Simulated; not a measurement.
# Ni4H4Sn4HoCe3, r2SCAN: a self-consistent calculation at fixed positions

Program: an electronic-structure code (development build), plane waves with its own PAW datasets. The cell is a crystal's, with a point defect. It was generated, and needn't be a real material.

## Input

Lengths are in Å, energies in eV and positions fractional. Keys for the starting density, mixing and convergence are left out.

```yaml
crystal:
  lattice:
    - [7.386597, 0.000186, -0.046839]
    - [0.000217, 8.281125, -0.272554]
    - [-0.02846, -0.141925, 4.482225]
  atoms:
    - { symbol: Ni, position: [0.779474, 0.894482, 0.243319] }
    - { symbol: Ni, position: [0.191571, 0.106176, 0.783533] }
    - { symbol: Ni, position: [0.718278, 0.393823, 0.738819] }
    - { symbol: Ni, position: [0.289521, 0.612915, 0.257874] }
    - { symbol: H, position: [0.431488, 0.088662, 0.785316] }
    - { symbol: H, position: [0.596637, 0.927905, 0.218011] }
    - { symbol: H, position: [0.087625, 0.58283, 0.250393] }
    - { symbol: H, position: [0.942275, 0.429552, 0.763334] }
    - { symbol: Sn, position: [0.664605, 0.573229, 0.230922] }
    - { symbol: Sn, position: [0.334944, 0.427375, 0.761129] }
    - { symbol: Sn, position: [0.834829, 0.063487, 0.757516] }
    - { symbol: Sn, position: [0.154348, 0.895268, 0.288046] }
    - { symbol: Ho, position: [0.003131, 0.297123, 0.157216] }
    - { symbol: Ce, position: [0.012172, 0.696884, 0.732842] }
    - { symbol: Ce, position: [0.473123, 0.769062, 0.691364] }
    - { symbol: Ce, position: [0.531423, 0.184693, 0.214423] }
kpoints:
  mp_grid: { grid: [3, 2, 4], shift: [0.5, 0.0, 0.0] }
magnetization:
  spin_polarized: false
scf:
  occupations: { method: fermi_dirac }
  lower_state_search: standard
hamiltonian:
  pseudopotentials: { kind: paw }
  xc: r2scan
basis:
  ecutwfc: 500
```

## Result

- Free energy: -78703.2168 eV per cell, -4918.9510 eV per atom (its zero depends on the PAW datasets)
- Energy extrapolated to zero smearing: -78702.7256 eV per cell
- Valence electrons: 189
- k-points at the start of the run: 14
- Spin: not polarised

Electrons near each atom are the smooth valence density's integral over a sphere (radii in Å: Ni 1.38, H 0.66, Sn 1.40, Ho 1.40, Ce 1.40). The spheres may overlap, only waves up to 11 Å⁻¹ are summed, and the values aren't ionic charges.

| Atom | Electrons |
|---|---|
| Ni 1 | 17.92 |
| Ni 2 | 17.58 |
| Ni 3 | 17.63 |
| Ni 4 | 18.01 |
| H 5 | 0.67 |
| H 6 | 0.81 |
| H 7 | 0.72 |
| H 8 | 0.69 |
| Sn 9 | 12.39 |
| Sn 10 | 12.35 |
| Sn 11 | 12.43 |
| Sn 12 | 12.45 |
| Ho 13 | 18.95 |
| Ce 14 | 9.38 |
| Ce 15 | 9.40 |
| Ce 16 | 9.32 |

Long-wave Fourier components of the smooth valence density, as its integral over the cell times exp(-iG·r), in electrons:

| h k l | d, Å | Re | Im |
|---|---|---|---|
| 0 1 0 | 8.268 | -4.26 | -4.66 |
| 1 0 0 | 7.386 | 11.9 | 0.61 |
| 1 -1 0 | 5.510 | 13.6 | 13.1 |
| 1 1 0 | 5.507 | 23.9 | -7.37 |
| 0 0 1 | 4.475 | 9.91 | -6.75 |
| 0 2 0 | 4.134 | 6.94 | 3.32 |
| 0 1 -1 | 4.046 | -27.7 | -16.5 |
| 1 0 -1 | 3.849 | 5.95 | 4.31 |
| 0 1 1 | 3.833 | 26.9 | -14.9 |
| 1 0 1 | 3.806 | 10.5 | -2.90 |
| 2 0 0 | 3.693 | -34.7 | -6.13 |
| 1 -2 0 | 3.608 | 21.8 | -1.77 |
| 1 2 0 | 3.607 | -37.8 | 14.0 |
| 1 1 -1 | 3.566 | -19.9 | -11.1 |

This state isn't known to be the ground state.
